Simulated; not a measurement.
# CaAu2, a composed functional: a self-consistent calculation at fixed positions

Program: an electronic-structure code (development build), plane waves with its own PAW datasets. The cell is a known structure type with other elements put in, then strained and with its atoms displaced. It was generated, and needn't be a real material.

## Input

Lengths are in Å, energies in eV and positions fractional. Keys for the starting density, mixing and convergence are left out.

```yaml
crystal:
  lattice:
    - [1.852032, 3.226882, 0.045789]
    - [-1.761325, 3.174512, 0.018495]
    - [0.042403, 0.057659, 5.691779]
  atoms:
    - { symbol: Ca, position: [0.993691, 0.959034, 0.999502] }
    - { symbol: Au, position: [0.319653, 0.340183, 0.264519] }
    - { symbol: Au, position: [0.653284, 0.653072, 0.717556] }
kpoints:
  mp_grid: { grid: [6, 6, 3], shift: [0.0, 0.5, 0.5] }
magnetization:
  spin_polarized: false
scf:
  occupations: { method: fermi_dirac }
  lower_state_search: "off"
hamiltonian:
  pseudopotentials: { kind: paw }
  xc: { exchange: { b88: 0.85, pbe: 0.15 }, correlation: pbe }
basis:
  ecutwfc: 420
```

## Result

- Free energy: -28189.2099 eV per cell, -9396.4033 eV per atom (its zero depends on the PAW datasets)
- Energy extrapolated to zero smearing: -28189.2093 eV per cell
- Valence electrons: 48
- k-points at the start of the run: 54
- Spin: not polarised

Electrons near each atom are the smooth valence density's integral over a sphere (radii in Å: Ca 1.40, Au 1.40). The spheres may overlap, only waves up to 11 Å⁻¹ are summed, and the values aren't ionic charges.

| Atom | Electrons |
|---|---|
| Ca 1 | 9.07 |
| Au 2 | 17.93 |
| Au 3 | 17.88 |

Long-wave Fourier components of the smooth valence density, as its integral over the cell times exp(-iG·r), in electrons:

| h k l | d, Å | Re | Im |
|---|---|---|---|
| 0 0 1 | 5.691 | 3.44 | -0.23 |
| 1 1 0 | 3.199 | -5.24 | 0.58 |
| 1 0 0 | 3.184 | -6.35 | -0.81 |
| 0 1 0 | 3.108 | -7.79 | 1.20 |
| 0 0 2 | 2.845 | -15.9 | -2.39 |
| 1 1 1 | 2.813 | 25.9 | 4.99 |
| 1 0 1 | 2.806 | -11.9 | -2.22 |
| 1 1 -1 | 2.765 | -12.9 | 0.64 |
| 1 0 -1 | 2.752 | 25.3 | 0.77 |
| 0 1 -1 | 2.731 | 24.4 | 0.62 |
| 0 1 1 | 2.724 | -10.9 | 0.11 |
| 1 1 2 | 2.147 | 6.54 | 1.78 |
| 1 0 2 | 2.146 | 15.2 | 2.44 |
| 1 1 -2 | 2.105 | 14.1 | 1.04 |

This state isn't known to be the ground state.
